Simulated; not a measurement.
# Cu2FeSeS4, PBEsol with spin-orbit coupling: a self-consistent calculation at fixed positions

Program: an electronic-structure code (development build), plane waves with its own PAW datasets. The cell is a known structure type with other elements put in, then strained and with its atoms displaced. It was generated, and needn't be a real material.

## Input

Lengths are in Å, energies in eV and positions fractional. Keys for the starting density, mixing and convergence are left out.

```yaml
crystal:
  lattice:
    - [-0.070415, 5.406278, 0.028404]
    - [5.269957, -0.070415, 0.043015]
    - [2.557321, 2.6399, -5.248489]
  atoms:
    - { symbol: Cu, position: [0.73629, 0.24735, 0.479889] }
    - { symbol: Cu, position: [0.234097, 0.744973, 0.479069] }
    - { symbol: Fe, position: [0.986952, 0.998827, 0.999986] }
    - { symbol: Se, position: [0.495164, 0.486457, 0.002172] }
    - { symbol: S, position: [0.086949, 0.109231, 0.281141] }
    - { symbol: S, position: [0.870413, 0.324422, 0.757241] }
    - { symbol: S, position: [0.591134, 0.64093, 0.225138] }
    - { symbol: S, position: [0.379306, 0.890917, 0.719688] }
kpoints:
  mp_grid: { grid: [4, 4, 4], shift: [0.5, 0.0, 0.5] }
magnetization:
  noncollinear: true
  spin_orbit: true
scf:
  occupations: { method: fermi_dirac, width: 0.0969 }
hamiltonian:
  pseudopotentials: { kind: paw_fr }
  xc: pbesol
basis:
  ecutwfc: 420
```

## Result

- Free energy: -26590.5843 eV per cell, -3323.8230 eV per atom (its zero depends on the PAW datasets)
- Energy extrapolated to zero smearing: -26590.4703 eV per cell
- Valence electrons: 94
- k-points at the start of the run: 32
- Spin: spinor wavefunctions, with every site's spin moment under 0.01 μB

Electrons near each atom are the smooth valence density's integral over a sphere (radii in Å: Cu 1.40, Fe 1.40, Se 1.40, S 1.32). The spheres may overlap, only waves up to 11 Å⁻¹ are summed, and the values aren't ionic charges.

| Atom | Electrons |
|---|---|
| Cu 1 | 18.89 |
| Cu 2 | 18.81 |
| Fe 3 | 15.79 |
| Se 4 | 15.19 |
| S 5 | 5.49 |
| S 6 | 5.43 |
| S 7 | 5.56 |
| S 8 | 5.35 |

Long-wave Fourier components of the smooth valence density, as its integral over the cell times exp(-iG·r), in electrons:

| h k l | d, Å | Re | Im |
|---|---|---|---|
| 0 0 1 | 5.283 | -7.10 | -4.49 |
| 1 0 0 | 4.833 | 0.58 | 0.99 |
| 1 0 1 | 4.791 | -0.54 | 2.20 |
| 0 1 0 | 4.746 | 2.33 | -1.57 |
| 0 1 1 | 4.684 | 0.78 | 0.29 |
| 1 -1 0 | 3.823 | -6.89 | 0.49 |
| 1 1 1 | 3.723 | -5.99 | -5.52 |
| 1 -1 1 | 3.104 | 52.3 | -4.39 |
| 1 -1 -1 | 3.091 | 51.5 | 9.18 |
| 1 1 0 | 3.071 | 53.2 | -4.61 |
| 1 1 2 | 3.017 | 47.0 | 22.6 |
| 1 0 -1 | 2.966 | 0.29 | 1.46 |
| 0 1 -1 | 2.950 | -1.19 | -1.24 |
| 1 0 2 | 2.936 | 1.08 | 3.05 |

A later search on this cell and these settings reached a state 78 meV per atom lower, so the state above isn't the ground state.
